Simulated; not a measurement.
# CsSbF6, RPBE: a self-consistent calculation at fixed positions

Program: an electronic-structure code (development build), plane waves with its own PAW datasets. The cell is strained, with displaced atoms. It was generated, and needn't be a real material.

## Input

Lengths are in Å, energies in eV and positions fractional. Keys for the starting density, mixing and convergence are left out.

```yaml
crystal:
  lattice:
    - [3.975833, 2.324285, 2.683789]
    - [-4.124539, 2.378154, 2.852572]
    - [-0.027701, -4.560527, 2.650593]
  atoms:
    - { symbol: Cs, position: [0.515324, 0.517423, 0.50684] }
    - { symbol: Sb, position: [0.012226, 0.019565, 0.990721] }
    - { symbol: F, position: [0.175202, 0.285924, 0.912089] }
    - { symbol: F, position: [0.917575, 0.205921, 0.323775] }
    - { symbol: F, position: [0.294445, 0.901433, 0.200384] }
    - { symbol: F, position: [0.780832, 0.73447, 0.107882] }
    - { symbol: F, position: [0.076362, 0.801085, 0.724075] }
    - { symbol: F, position: [0.733312, 0.097105, 0.82764] }
kpoints:
  mp_grid: { grid: [4, 4, 4], shift: [0.0, 0.0, 0.0] }
magnetization:
  spin_polarized: false
scf:
  occupations: { method: fermi_dirac }
  lower_state_search: "off"
hamiltonian:
  pseudopotentials: { kind: paw }
  xc: rpbe
basis:
  ecutwfc: 420
```

## Result

- Free energy: -17038.6888 eV per cell, -2129.8361 eV per atom (its zero depends on the PAW datasets)
- Energy extrapolated to zero smearing: -17038.6888 eV per cell
- Valence electrons: 66
- k-points at the start of the run: 36
- Spin: not polarised

Electrons near each atom are the smooth valence density's integral over a sphere (radii in Å: Cs 1.40, Sb 1.40, F 0.96). The spheres may overlap, only waves up to 11 Å⁻¹ are summed, and the values aren't ionic charges.

| Atom | Electrons |
|---|---|
| Cs 1 | 6.71 |
| Sb 2 | 14.67 |
| F 3 | 6.84 |
| F 4 | 6.68 |
| F 5 | 6.70 |
| F 6 | 6.68 |
| F 7 | 6.77 |
| F 8 | 6.85 |

Long-wave Fourier components of the smooth valence density, as its integral over the cell times exp(-iG·r), in electrons:

| h k l | d, Å | Re | Im |
|---|---|---|---|
| 0 1 0 | 5.475 | 18.2 | -0.61 |
| 1 0 0 | 5.245 | 19.0 | 0.80 |
| 0 0 1 | 5.191 | 17.4 | 0.27 |
| 1 -1 0 | 4.047 | 14.5 | 3.45 |
| 0 1 -1 | 4.024 | 13.7 | -0.98 |
| 1 0 -1 | 3.982 | 12.9 | -3.70 |
| 1 1 0 | 3.572 | 15.2 | -4.07 |
| 0 1 1 | 3.554 | 17.1 | -0.65 |
| 1 0 1 | 3.454 | 13.7 | 1.71 |
| 1 1 -1 | 3.221 | 11.5 | -2.40 |
| 1 -1 -1 | 3.219 | 10.8 | 0.70 |
| 1 -1 1 | 3.165 | 11.5 | 2.38 |
| 0 2 0 | 2.737 | -4.67 | -0.82 |
| 1 1 1 | 2.726 | -17.7 | 1.99 |

This state isn't known to be the ground state.
